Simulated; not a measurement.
# Mn2Cr2F10, r2SCAN +U: a self-consistent calculation at fixed positions

Program: an electronic-structure code (development build), plane waves with its own PAW datasets. The cell matches entry 1000158 of the Crystallography Open Database, at 0.975 times its volume per atom.

## Input

Lengths are in Å, energies in eV and positions fractional. Keys for the starting density, mixing and convergence are left out.

```yaml
crystal:
  lattice:
    - [4.25726166, 3.11931436, 0.0]
    - [4.25726166, -3.11931436, 0.0]
    - [3.14653584, 0.0, -6.6087219]
  atoms:
    - { symbol: Mn, position: [0.5333, 0.4667, 0.75] }
    - { symbol: Mn, position: [0.4667, 0.5333, 0.25] }
    - { symbol: Cr, position: [0.0, 0.0, 0.0] }
    - { symbol: Cr, position: [0.0, 0.0, 0.5] }
    - { symbol: F, position: [0.9203, 0.0797, 0.75] }
    - { symbol: F, position: [0.0797, 0.9203, 0.25] }
    - { symbol: F, position: [0.718, 0.313, 0.0334] }
    - { symbol: F, position: [0.687, 0.282, 0.4666] }
    - { symbol: F, position: [0.282, 0.687, 0.9666] }
    - { symbol: F, position: [0.313, 0.718, 0.5334] }
    - { symbol: F, position: [0.7273, 0.7933, 0.1235] }
    - { symbol: F, position: [0.2067, 0.2727, 0.3765] }
    - { symbol: F, position: [0.2727, 0.2067, 0.8765] }
    - { symbol: F, position: [0.7933, 0.7273, 0.6235] }
kpoints:
  mp_grid: { grid: [4, 4, 3], shift: [0.0, 0.0, 0.5] }
magnetization:
  spin_polarized: false
scf:
  occupations: { method: fermi_dirac }
  lower_state_search: "off"
hamiltonian:
  pseudopotentials: { kind: paw }
  xc: r2scan
  hubbard:
    projectors: all-electron-ortho-atomic
    sites: [{ species: Mn, l: d, u: 5.55, j: 0.46 }]
basis:
  ecutwfc: 500
```

## Result

- Free energy: -22665.7115 eV per cell, -1618.9794 eV per atom (its zero depends on the PAW datasets)
- Energy extrapolated to zero smearing: -22665.4038 eV per cell
- Valence electrons: 128
- k-points at the start of the run: 17
- Spin: not polarised

Electrons near each atom are the smooth valence density's integral over a sphere (radii in Å: Mn 1.40, Cr 1.40, F 0.96). The spheres may overlap, only waves up to 11 Å⁻¹ are summed, and the values aren't ionic charges.

| Atom | Electrons |
|---|---|
| Mn 1 | 14.16 |
| Mn 2 | 14.16 |
| Cr 3 | 14.61 |
| Cr 4 | 14.61 |
| F 5 | 6.80 |
| F 6 | 6.80 |
| F 7 | 6.76 |
| F 8 | 6.76 |
| F 9 | 6.76 |
| F 10 | 6.76 |
| F 11 | 6.76 |
| F 12 | 6.76 |
| F 13 | 6.76 |
| F 14 | 6.76 |

Eigenvalues of the Hubbard occupation matrices (for one spin):

- Mn 1 3d: 0.04 0.07 0.64 0.99 0.99
- Mn 2 3d: 0.04 0.07 0.64 0.99 0.99

Long-wave Fourier components of the smooth valence density, as its integral over the cell times exp(-iG·r), in electrons:

| h k l | d, Å | Re | Im |
|---|---|---|---|
| 0 1 0 | 4.844 | 3.58 | 0.00 |
| 1 0 0 | 4.844 | 3.58 | 0.00 |
| 0 1 1 | 4.537 | 7.27 | 0.00 |
| 1 0 1 | 4.537 | -7.27 | 0.00 |
| 1 1 0 | 3.844 | 55.8 | 0.00 |
| 0 1 -1 | 3.483 | -4.01 | 0.00 |
| 1 0 -1 | 3.483 | 4.01 | 0.00 |
| 1 1 2 | 3.304 | 7.55 | 0.00 |
| 0 0 2 | 3.304 | 7.65 | 0.00 |
| 0 1 2 | 3.157 | 46.0 | 0.00 |
| 1 0 2 | 3.157 | 46.0 | 0.00 |
| 1 -1 0 | 3.119 | 46.0 | 0.00 |
| 1 -1 1 | 2.821 | 2.64 | 0.00 |
| 1 -1 -1 | 2.821 | -2.64 | 0.00 |

A later search on this cell and these settings reached a state 3.0 meV per atom lower, so the state above isn't the ground state.
